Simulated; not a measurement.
# Zr4Re8, PBEsol: a self-consistent calculation at fixed positions

Program: an electronic-structure code (development build), plane waves with its own PAW datasets. The cell is disordered. It was generated, and needn't be a real material.

## Input

Lengths are in Å, energies in eV and positions fractional. Keys for the starting density, mixing and convergence are left out.

```yaml
crystal:
  lattice:
    - [6.406089, -0.358172, 0.403971]
    - [0.200011, 6.176679, -0.393304]
    - [-0.568477, 0.840646, 5.157819]
  atoms:
    - { symbol: Zr, position: [0.731628, 0.917291, 0.345327] }
    - { symbol: Zr, position: [0.246407, 0.857925, 0.292512] }
    - { symbol: Zr, position: [0.75023, 0.358049, 0.867037] }
    - { symbol: Zr, position: [0.347191, 0.20051, 0.931932] }
    - { symbol: Re, position: [0.101676, 0.574081, 0.972298] }
    - { symbol: Re, position: [0.998431, 0.074705, 0.691111] }
    - { symbol: Re, position: [0.811439, 0.498641, 0.386494] }
    - { symbol: Re, position: [0.028626, 0.215017, 0.228266] }
    - { symbol: Re, position: [0.189335, 0.469321, 0.538963] }
    - { symbol: Re, position: [0.456319, 0.201562, 0.450093] }
    - { symbol: Re, position: [0.482202, 0.568109, 0.115503] }
    - { symbol: Re, position: [0.693443, 0.847099, 0.852056] }
kpoints:
  mp_grid: { grid: [3, 3, 4], shift: [0.5, 0.0, 0.5] }
magnetization:
  spin_polarized: false
scf:
  occupations: { method: methfessel_paxton, width: 0.0427 }
  lower_state_search: "off"
hamiltonian:
  pseudopotentials: { kind: paw }
  xc: pbesol
basis:
  ecutwfc: 420
```

## Result

- Free energy: -102402.6911 eV per cell, -8533.5576 eV per atom (its zero depends on the PAW datasets)
- Energy extrapolated to zero smearing: -102402.6909 eV per cell
- Valence electrons: 168
- k-points at the start of the run: 18
- Spin: not polarised

Electrons near each atom are the smooth valence density's integral over a sphere (radii in Å: Zr 1.40, Re 1.40). The spheres may overlap, only waves up to 11 Å⁻¹ are summed, and the values aren't ionic charges.

| Atom | Electrons |
|---|---|
| Zr 1 | 10.58 |
| Zr 2 | 10.55 |
| Zr 3 | 10.62 |
| Zr 4 | 10.72 |
| Re 5 | 13.97 |
| Re 6 | 13.93 |
| Re 7 | 14.02 |
| Re 8 | 14.38 |
| Re 9 | 14.12 |
| Re 10 | 13.95 |
| Re 11 | 14.16 |
| Re 12 | 13.74 |

Long-wave Fourier components of the smooth valence density, as its integral over the cell times exp(-iG·r), in electrons:

| h k l | d, Å | Re | Im |
|---|---|---|---|
| 1 0 0 | 6.418 | 9.29 | -1.00 |
| 0 1 0 | 6.164 | -11.5 | -16.1 |
| 0 0 1 | 5.226 | 0.07 | -11.6 |
| 1 -1 0 | 4.496 | 8.05 | 12.3 |
| 1 1 0 | 4.396 | -10.9 | 0.35 |
| 0 1 1 | 4.181 | -3.82 | 17.0 |
| 1 0 -1 | 4.161 | 1.13 | -4.94 |
| 1 0 1 | 3.952 | -10.8 | 5.62 |
| 0 1 -1 | 3.816 | -10.3 | 3.70 |
| 1 -1 -1 | 3.599 | 5.67 | 1.68 |
| 1 1 1 | 3.415 | -7.95 | -8.30 |
| 1 1 -1 | 3.316 | 17.5 | 0.57 |
| 1 -1 1 | 3.245 | -0.72 | 9.33 |
| 2 0 0 | 3.209 | -4.98 | -6.12 |

This state isn't known to be the ground state.
